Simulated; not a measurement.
# MnGa7P8, r2SCAN: a self-consistent calculation at fixed positions

Program: an electronic-structure code (development build), plane waves with its own PAW datasets. The cell is a crystal's, with a point defect. It was generated, and needn't be a real material.

## Input

Lengths are in Å, energies in eV and positions fractional. Keys for the starting density, mixing and convergence are left out.

```yaml
crystal:
  lattice:
    - [0.0, 5.53101052, 5.53101052]
    - [5.53101052, 0.0, 5.53101052]
    - [5.53101052, 5.53101052, 0.0]
  atoms:
    - { symbol: Mn, position: [0.0, 0.0, 0.0], spin: 5.0 }
    - { symbol: Ga, position: [0.0, 0.0, 0.5] }
    - { symbol: Ga, position: [0.0, 0.5, 0.0] }
    - { symbol: Ga, position: [0.0, 0.5, 0.5] }
    - { symbol: Ga, position: [0.5, 0.0, 0.0] }
    - { symbol: Ga, position: [0.5, 0.0, 0.5] }
    - { symbol: Ga, position: [0.5, 0.5, 0.0] }
    - { symbol: Ga, position: [0.5, 0.5, 0.5] }
    - { symbol: P, position: [0.125, 0.125, 0.125] }
    - { symbol: P, position: [0.125, 0.125, 0.625] }
    - { symbol: P, position: [0.125, 0.625, 0.125] }
    - { symbol: P, position: [0.125, 0.625, 0.625] }
    - { symbol: P, position: [0.625, 0.125, 0.125] }
    - { symbol: P, position: [0.625, 0.125, 0.625] }
    - { symbol: P, position: [0.625, 0.625, 0.125] }
    - { symbol: P, position: [0.625, 0.625, 0.625] }
kpoints:
  mp_grid: { grid: [3, 3, 3], shift: [0.0, 0.0, 0.0] }
magnetization:
  spin_polarized: true
scf:
  occupations: { method: gaussian, width: 0.0108 }
hamiltonian:
  pseudopotentials: { kind: paw }
  xc: r2scan
basis:
  ecutwfc: 500
total_charge: -1
```

## Result

- Free energy: -36509.5454 eV per cell, -2281.8466 eV per atom (its zero depends on the PAW datasets)
- Energy extrapolated to zero smearing: -36509.5454 eV per cell
- Valence electrons: 147
- k-points at the start of the run: 4
- Spin: collinear
- Total spin moment of the cell: about 5.0 μB

Electrons near each atom are the smooth valence density's integral over a sphere (radii in Å: Mn 1.40, Ga 1.40, P 1.39). The spheres may overlap, only waves up to 11 Å⁻¹ are summed, and the values aren't ionic charges. The spin moments are the program's own, from other spheres that don't overlap.

| Atom | Electrons | Spin moment, μB |
|---|---|---|
| Mn 1 | 14.33 | 3.95 |
| Ga 2 | 12.21 | 0.01 |
| Ga 3 | 12.21 | 0.01 |
| Ga 4 | 12.21 | 0.01 |
| Ga 5 | 12.21 | 0.01 |
| Ga 6 | 12.21 | 0.01 |
| Ga 7 | 12.21 | 0.01 |
| Ga 8 | 12.21 | 0.00 |
| P 9 | 4.68 | 0.03 |
| P 10 | 4.68 | 0.03 |
| P 11 | 4.68 | 0.03 |
| P 12 | 4.65 | 0.00 |
| P 13 | 4.68 | 0.03 |
| P 14 | 4.65 | 0.00 |
| P 15 | 4.65 | 0.00 |
| P 16 | 4.65 | 0.00 |

Long-wave Fourier components of the smooth valence density, as its integral over the cell times exp(-iG·r), in electrons:

| h k l | d, Å | Re | Im |
|---|---|---|---|
| 0 0 1 | 6.387 | 1.96 | -0.10 |
| 0 1 0 | 6.387 | 1.96 | -0.10 |
| 1 0 0 | 6.387 | 1.96 | -0.10 |
| 1 1 1 | 6.387 | 1.96 | 0.10 |
| 0 1 1 | 5.531 | 1.78 | 0.00 |
| 1 0 1 | 5.531 | 1.78 | 0.00 |
| 1 1 0 | 5.531 | 1.78 | 0.00 |
| 0 1 -1 | 3.911 | 1.62 | 0.00 |
| 1 0 -1 | 3.911 | 1.62 | 0.00 |
| 1 1 2 | 3.911 | 1.62 | 0.00 |
| 1 2 1 | 3.911 | 1.62 | 0.00 |
| 1 -1 0 | 3.911 | 1.62 | 0.00 |
| 2 1 1 | 3.911 | 1.62 | 0.00 |
| 0 1 2 | 3.335 | 1.39 | 0.02 |

This state isn't known to be the ground state.
